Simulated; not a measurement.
# LiBa2OsO6, r2SCAN: a self-consistent calculation at fixed positions

Program: an electronic-structure code (development build), plane waves with its own PAW datasets. The cell is strained, with displaced atoms. It was generated, and needn't be a real material.

## Input

Lengths are in Å, energies in eV and positions fractional. Keys for the starting density, mixing and convergence are left out.

```yaml
crystal:
  lattice:
    - [0.015234, 3.989492, 4.144905]
    - [3.971207, 0.14096, 4.019179]
    - [4.115915, 4.008473, -0.003748]
  atoms:
    - { symbol: Li, position: [0.501966, 0.500908, 0.507765] }
    - { symbol: Ba, position: [0.247691, 0.255863, 0.249474] }
    - { symbol: Ba, position: [0.728543, 0.774585, 0.746334] }
    - { symbol: Os, position: [0.00159, 0.986664, 0.997554] }
    - { symbol: O, position: [0.76039, 0.239023, 0.243377] }
    - { symbol: O, position: [0.226313, 0.777363, 0.241552] }
    - { symbol: O, position: [0.227587, 0.774891, 0.762783] }
    - { symbol: O, position: [0.758067, 0.243594, 0.76509] }
    - { symbol: O, position: [0.224603, 0.229546, 0.765606] }
    - { symbol: O, position: [0.76569, 0.784329, 0.230215] }
kpoints:
  mp_grid: { grid: [4, 4, 4], shift: [0.5, 0.5, 0.5] }
magnetization:
  spin_polarized: false
scf:
  occupations: { method: fermi_dirac }
  lower_state_search: "off"
hamiltonian:
  pseudopotentials: { kind: paw }
  xc: r2scan
basis:
  ecutwfc: 500
```

## Result

- Free energy: -26949.5142 eV per cell, -2694.9514 eV per atom (its zero depends on the PAW datasets)
- Energy extrapolated to zero smearing: -26949.4345 eV per cell
- Valence electrons: 75
- k-points at the start of the run: 32
- Spin: not polarised

Electrons near each atom are the smooth valence density's integral over a sphere (radii in Å: Li 1.40, Ba 1.40, Os 1.40, O 0.95). The spheres may overlap, only waves up to 11 Å⁻¹ are summed, and the values aren't ionic charges.

| Atom | Electrons |
|---|---|
| Li 1 | 3.16 |
| Ba 2 | 7.40 |
| Ba 3 | 7.41 |
| Os 4 | 16.41 |
| O 5 | 5.69 |
| O 6 | 5.75 |
| O 7 | 5.80 |
| O 8 | 5.76 |
| O 9 | 5.74 |
| O 10 | 5.81 |

Long-wave Fourier components of the smooth valence density, as the integral over the cell of the density times exp(-iG·r), in electrons:

| h k l | d, Å | Re | Im |
|---|---|---|---|
| 0 0 1 | 4.698 | 12.3 | 0.25 |
| 1 1 1 | 4.696 | 13.4 | 1.04 |
| 1 0 0 | 4.666 | 12.6 | 0.05 |
| 0 1 0 | 4.477 | 14.3 | 0.57 |
| 1 1 0 | 4.081 | 13.5 | 0.90 |
| 0 1 1 | 4.032 | 13.1 | 1.29 |
| 1 0 1 | 3.925 | 13.3 | -0.62 |
| 1 0 -1 | 2.916 | 8.28 | 0.21 |
| 2 1 1 | 2.874 | 8.24 | 0.69 |
| 1 1 2 | 2.872 | 7.81 | 1.72 |
| 1 2 1 | 2.822 | 7.91 | 0.72 |
| 0 1 -1 | 2.785 | 7.64 | 0.64 |
| 1 -1 0 | 2.756 | 7.29 | -0.82 |
| 2 1 0 | 2.484 | 3.86 | 0.56 |

This state isn't known to be the ground state.
